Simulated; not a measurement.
# SmKSe2, r2SCAN with spin-orbit coupling: a self-consistent calculation at fixed positions

Program: an electronic-structure code (development build), plane waves with its own PAW datasets. The cell is a known structure type with other elements put in, at an estimated volume. It was generated, and needn't be a real material.

## Input

Lengths are in Å, energies in eV and positions fractional. Keys for the starting density, mixing and convergence are left out.

```yaml
crystal:
  lattice:
    - [2.171652, 3.761411, 0.0]
    - [-2.171652, 3.761411, 0.0]
    - [0.0, -2.507607, 7.559816]
  atoms:
    - { symbol: Sm, position: [0.5, 0.5, 0.5], spin: 5, spin_axis: [-0.47373, 0.76514, 0.43605] }
    - { symbol: K, position: [0.0, 0.0, 0.0] }
    - { symbol: Se, position: [0.23618, 0.23618, 0.70854] }
    - { symbol: Se, position: [0.76382, 0.76382, 0.29146] }
kpoints:
  mp_grid: { grid: [5, 5, 3], shift: [0.0, 0.0, 0.5] }
magnetization:
  noncollinear: true
  spin_orbit: true
scf:
  occupations: { method: gaussian, width: 0.0774 }
hamiltonian:
  pseudopotentials: { kind: paw_fr }
  xc: r2scan
basis:
  ecutwfc: 500
```

## Result

- Free energy: -20740.1614 eV per cell, -5185.0403 eV per atom (its zero depends on the PAW datasets)
- Energy extrapolated to zero smearing: -20740.1596 eV per cell
- Valence electrons: 57
- k-points at the start of the run: 38
- Spin: spinor wavefunctions
- Total spin moment of the cell: about (-2.4, 3.8, 2.2) μB

Electrons near each atom are the smooth valence density's integral over a sphere (radii in Å: Sm 1.40, K 1.40, Se 1.40). The spheres may overlap, only waves up to 11 Å⁻¹ are summed, and the values aren't ionic charges. The spin moments are the program's own, under a smooth weight round each atom that overlaps its neighbours', so an atom can show some of a neighbour's spin and they needn't add up to the total.

| Atom | Electrons | Spin moment (x, y, z), μB |
|---|---|---|
| Sm 1 | 13.53 | -2.36, 3.81, 2.17 |
| K 2 | 7.82 | 0.00, 0.00, 0.00 |
| Se 3 | 15.11 | 0.04, -0.07, -0.04 |
| Se 4 | 15.11 | 0.04, -0.07, -0.04 |

Long-wave Fourier components of the smooth valence density, as its integral over the cell times exp(-iG·r), in electrons:

| h k l | d, Å | Re | Im |
|---|---|---|---|
| 0 0 1 | 7.560 | -13.9 | 0.00 |
| 0 0 2 | 3.780 | -5.28 | 0.00 |
| 0 1 0 | 3.711 | -2.13 | 0.00 |
| 1 0 0 | 3.711 | -2.13 | 0.00 |
| 1 1 -1 | 3.711 | -2.13 | 0.00 |
| 0 1 -1 | 3.570 | -8.16 | 0.00 |
| 1 0 -1 | 3.570 | -8.17 | 0.00 |
| 1 1 0 | 3.570 | -8.16 | 0.00 |
| 0 1 1 | 3.134 | 35.4 | 0.00 |
| 1 0 1 | 3.134 | 35.4 | 0.00 |
| 1 1 -2 | 3.134 | 35.4 | 0.00 |
| 0 1 -2 | 2.895 | 5.53 | 0.00 |
| 1 0 -2 | 2.895 | 5.52 | 0.00 |
| 1 1 1 | 2.895 | 5.53 | 0.00 |

This state isn't known to be the ground state. An open f shell has many self-consistent states, and a run often ends in a higher one.
